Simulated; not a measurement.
# C6Sc2Ta6, r2SCAN: a self-consistent calculation at fixed positions

Program: an electronic-structure code (development build), plane waves with its own PAW datasets. The cell is a known structure type with other elements put in, then strained and with its atoms displaced. It was generated, and needn't be a real material.

## Input

Lengths are in Å, energies in eV and positions fractional. Keys for the starting density, mixing and convergence are left out.

```yaml
crystal:
  lattice:
    - [3.39858, -0.036616, -0.121116]
    - [-1.731, 3.188422, 0.15761]
    - [-0.605616, 0.560362, 16.833335]
  atoms:
    - { symbol: C, position: [0.33425, 0.683768, 0.245285] }
    - { symbol: C, position: [0.6293, 0.306301, 0.752859] }
    - { symbol: C, position: [0.350036, 0.668867, 0.584906] }
    - { symbol: C, position: [0.650305, 0.337904, 0.089685] }
    - { symbol: C, position: [0.352873, 0.666053, 0.913312] }
    - { symbol: C, position: [0.653501, 0.331686, 0.413305] }
    - { symbol: Sc, position: [0.985282, 0.997378, 0.998164] }
    - { symbol: Sc, position: [0.008817, 0.011547, 0.501935] }
    - { symbol: Ta, position: [0.313037, 0.65467, 0.13132] }
    - { symbol: Ta, position: [0.662306, 0.34402, 0.627919] }
    - { symbol: Ta, position: [0.341468, 0.679072, 0.373075] }
    - { symbol: Ta, position: [0.667392, 0.325467, 0.872272] }
    - { symbol: Ta, position: [0.329894, 0.659961, 0.75567] }
    - { symbol: Ta, position: [0.66609, 0.326053, 0.251889] }
kpoints:
  mp_grid: { grid: [6, 6, 1], shift: [0.5, 0.5, 0.5] }
magnetization:
  spin_polarized: false
scf:
  occupations: { method: fermi_dirac, width: 0.0474 }
  lower_state_search: "off"
hamiltonian:
  pseudopotentials: { kind: paw }
  xc: r2scan
basis:
  ecutwfc: 500
```

## Result

- Free energy: -65461.1154 eV per cell, -4675.7940 eV per atom (its zero depends on the PAW datasets)
- Energy extrapolated to zero smearing: -65461.1037 eV per cell
- Valence electrons: 124
- k-points at the start of the run: 18
- Spin: not polarised

Electrons near each atom are the smooth valence density's integral over a sphere (radii in Å: C 1.06, Sc 1.40, Ta 1.40). The spheres may overlap, only waves up to 11 Å⁻¹ are summed, and the values aren't ionic charges.

| Atom | Electrons |
|---|---|
| C 1 | 4.51 |
| C 2 | 4.46 |
| C 3 | 3.96 |
| C 4 | 3.92 |
| C 5 | 3.95 |
| C 6 | 3.95 |
| Sc 7 | 9.78 |
| Sc 8 | 9.83 |
| Ta 9 | 11.90 |
| Ta 10 | 11.70 |
| Ta 11 | 11.69 |
| Ta 12 | 11.86 |
| Ta 13 | 11.88 |
| Ta 14 | 11.89 |

Long-wave Fourier components of the smooth valence density, as its integral over the cell times exp(-iG·r), in electrons:

| h k l | d, Å | Re | Im |
|---|---|---|---|
| 0 0 1 | 16.777 | 0.18 | 0.01 |
| 0 0 2 | 8.388 | -5.99 | 1.04 |
| 0 0 3 | 5.592 | -2.12 | 1.13 |
| 0 0 4 | 4.194 | -2.69 | -0.50 |
| 0 0 5 | 3.355 | 2.12 | 1.47 |
| 0 1 0 | 3.165 | -15.2 | -0.66 |
| 0 1 1 | 3.146 | 5.19 | -0.05 |
| 0 1 -1 | 3.075 | -5.72 | 0.35 |
| 0 1 2 | 3.024 | 19.6 | 1.26 |
| 1 -1 -1 | 3.013 | -5.31 | -0.67 |
| 1 -1 0 | 3.011 | -14.2 | 0.24 |
| 1 0 0 | 2.968 | -15.3 | -0.41 |
| 1 0 -1 | 2.939 | 5.52 | 1.01 |
| 1 -1 -2 | 2.921 | 21.1 | 1.60 |

This state isn't known to be the ground state.
